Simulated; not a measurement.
# Ba2B2O6Br, r2SCAN: a self-consistent calculation at fixed positions

Program: an electronic-structure code (development build), plane waves with its own PAW datasets. The cell is a known structure type with other elements put in, at an estimated volume. It was generated, and needn't be a real material.

## Input

Lengths are in Å, energies in eV and positions fractional. Keys for the starting density, mixing and convergence are left out.

```yaml
crystal:
  lattice:
    - [2.756558, 4.774494, 0.0]
    - [-2.756558, 4.774494, 0.0]
    - [0.0, -3.182996, 5.681996]
  atoms:
    - { symbol: Ba, position: [0.22414, 0.22414, 0.67242] }
    - { symbol: Ba, position: [0.77586, 0.77586, 0.32758] }
    - { symbol: B, position: [0.4099, 0.4099, 0.2297] }
    - { symbol: B, position: [0.5901, 0.5901, 0.7703] }
    - { symbol: O, position: [0.2606, 0.7083, 0.2295] }
    - { symbol: O, position: [0.2606, 0.2606, 0.2295] }
    - { symbol: O, position: [0.7083, 0.2606, 0.2295] }
    - { symbol: O, position: [0.7394, 0.2917, 0.7705] }
    - { symbol: O, position: [0.2917, 0.7394, 0.7705] }
    - { symbol: O, position: [0.7394, 0.7394, 0.7705] }
    - { symbol: Br, position: [0.0, 0.0, 0.0] }
kpoints:
  mp_grid: { grid: [4, 4, 3], shift: [0.5, 0.5, 0.5] }
magnetization:
  spin_polarized: false
scf:
  occupations: { method: fermi_dirac, width: 0.0532 }
  lower_state_search: "off"
hamiltonian:
  pseudopotentials: { kind: paw }
  xc: r2scan
basis:
  ecutwfc: 500
```

## Result

- Free energy: -18450.8552 eV per cell, -1677.3505 eV per atom (its zero depends on the PAW datasets)
- Energy extrapolated to zero smearing: -18450.8353 eV per cell
- Valence electrons: 69
- k-points at the start of the run: 16
- Spin: not polarised

Electrons near each atom are the smooth valence density's integral over a sphere (radii in Å: Ba 1.40, B 1.15, O 0.95, Br 1.40). The spheres may overlap, only waves up to 11 Å⁻¹ are summed, and the values aren't ionic charges.

| Atom | Electrons |
|---|---|
| Ba 1 | 7.35 |
| Ba 2 | 7.35 |
| B 3 | 4.79 |
| B 4 | 4.79 |
| O 5 | 5.81 |
| O 6 | 5.81 |
| O 7 | 5.81 |
| O 8 | 5.81 |
| O 9 | 5.81 |
| O 10 | 5.81 |
| Br 11 | 6.15 |

Long-wave Fourier components of the smooth valence density, as its integral over the cell times exp(-iG·r), in electrons:

| h k l | d, Å | Re | Im |
|---|---|---|---|
| 0 0 1 | 5.682 | 3.58 | 0.00 |
| 0 1 0 | 4.598 | -0.95 | 0.00 |
| 1 0 0 | 4.598 | -0.95 | 0.00 |
| 1 1 -1 | 4.598 | -0.96 | 0.00 |
| 0 1 -1 | 4.165 | 5.75 | 0.00 |
| 1 0 -1 | 4.165 | 5.75 | 0.00 |
| 1 1 0 | 4.165 | 5.77 | 0.00 |
| 0 1 1 | 3.179 | -2.55 | 0.00 |
| 1 0 1 | 3.179 | -2.55 | 0.00 |
| 1 1 -2 | 3.179 | -2.59 | 0.00 |
| 0 0 2 | 2.841 | -28.6 | 0.00 |
| 0 1 -2 | 2.775 | 14.1 | 0.00 |
| 1 0 -2 | 2.775 | 14.1 | 0.00 |
| 1 1 1 | 2.775 | 14.1 | 0.00 |

This state isn't known to be the ground state.
